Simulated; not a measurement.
# Sb8Lu2, PBE: a self-consistent calculation at fixed positions

Program: an electronic-structure code (development build), plane waves with its own PAW datasets. The cell is a crystal's, with a point defect. It was generated, and needn't be a real material.

## Input

Lengths are in Å, energies in eV and positions fractional. Keys for the starting density, mixing and convergence are left out.

```yaml
crystal:
  lattice:
    - [-3.868638, 3.712157, 7.007151]
    - [3.83306, -3.714744, 2.318078]
    - [3.768534, 3.632429, -2.346612]
  atoms:
    - { symbol: Sb, position: [0.200261, 0.016913, 0.60111] }
    - { symbol: Sb, position: [0.695439, 0.490904, 0.598503] }
    - { symbol: Lu, position: [0.101925, 0.506446, 0.792248] }
    - { symbol: Sb, position: [0.598026, 0.996222, 0.788037] }
    - { symbol: Sb, position: [0.306573, 0.498717, 0.408129] }
    - { symbol: Sb, position: [0.799859, 0.012778, 0.400191] }
    - { symbol: Sb, position: [0.406295, 0.012015, 0.198919] }
    - { symbol: Sb, position: [0.903843, 0.500967, 0.203822] }
    - { symbol: Lu, position: [0.004559, 0.993819, 0.989865] }
    - { symbol: Sb, position: [0.492147, 0.487282, 0.007467] }
kpoints:
  mp_grid: { grid: [3, 4, 4], shift: [0.5, 0.5, 0.0] }
magnetization:
  spin_polarized: false
scf:
  occupations: { method: fermi_dirac }
  lower_state_search: "off"
hamiltonian:
  pseudopotentials: { kind: paw }
  xc: pbe
basis:
  ecutwfc: 420
```

## Result

- Free energy: -81341.2060 eV per cell, -8134.1206 eV per atom (its zero depends on the PAW datasets)
- Energy extrapolated to zero smearing: -81341.0783 eV per cell
- Valence electrons: 170
- k-points at the start of the run: 24
- Spin: not polarised

Electrons near each atom are the smooth valence density's integral over a sphere (radii in Å: Sb 1.40, Lu 1.40). The spheres may overlap, only waves up to 11 Å⁻¹ are summed, and the values aren't ionic charges.

| Atom | Electrons |
|---|---|
| Sb 1 | 13.06 |
| Sb 2 | 13.00 |
| Lu 3 | 22.83 |
| Sb 4 | 12.97 |
| Sb 5 | 13.03 |
| Sb 6 | 13.03 |
| Sb 7 | 13.02 |
| Sb 8 | 13.03 |
| Lu 9 | 22.81 |
| Sb 10 | 12.99 |

Long-wave Fourier components of the smooth valence density, as its integral over the cell times exp(-iG·r), in electrons:

| h k l | d, Å | Re | Im |
|---|---|---|---|
| 1 0 0 | 7.870 | 16.2 | -7.16 |
| 0 1 0 | 5.484 | -0.09 | -2.96 |
| 1 0 -1 | 5.454 | 5.37 | -11.8 |
| 1 -1 0 | 5.340 | 2.05 | 3.48 |
| 0 0 1 | 5.224 | 9.58 | 10.6 |
| 0 1 -1 | 4.336 | 8.52 | 9.17 |
| 2 0 -1 | 3.988 | 0.23 | -3.40 |
| 1 1 0 | 3.961 | 2.03 | 8.22 |
| 1 1 -1 | 3.938 | 12.1 | 8.72 |
| 2 0 0 | 3.935 | 13.5 | -8.79 |
| 2 -1 0 | 3.803 | 4.92 | 4.06 |
| 1 -1 -1 | 3.800 | 13.1 | 4.29 |
| 1 0 1 | 3.728 | 17.3 | 5.65 |
| 1 -1 1 | 3.672 | 1.93 | -7.44 |

This state isn't known to be the ground state.
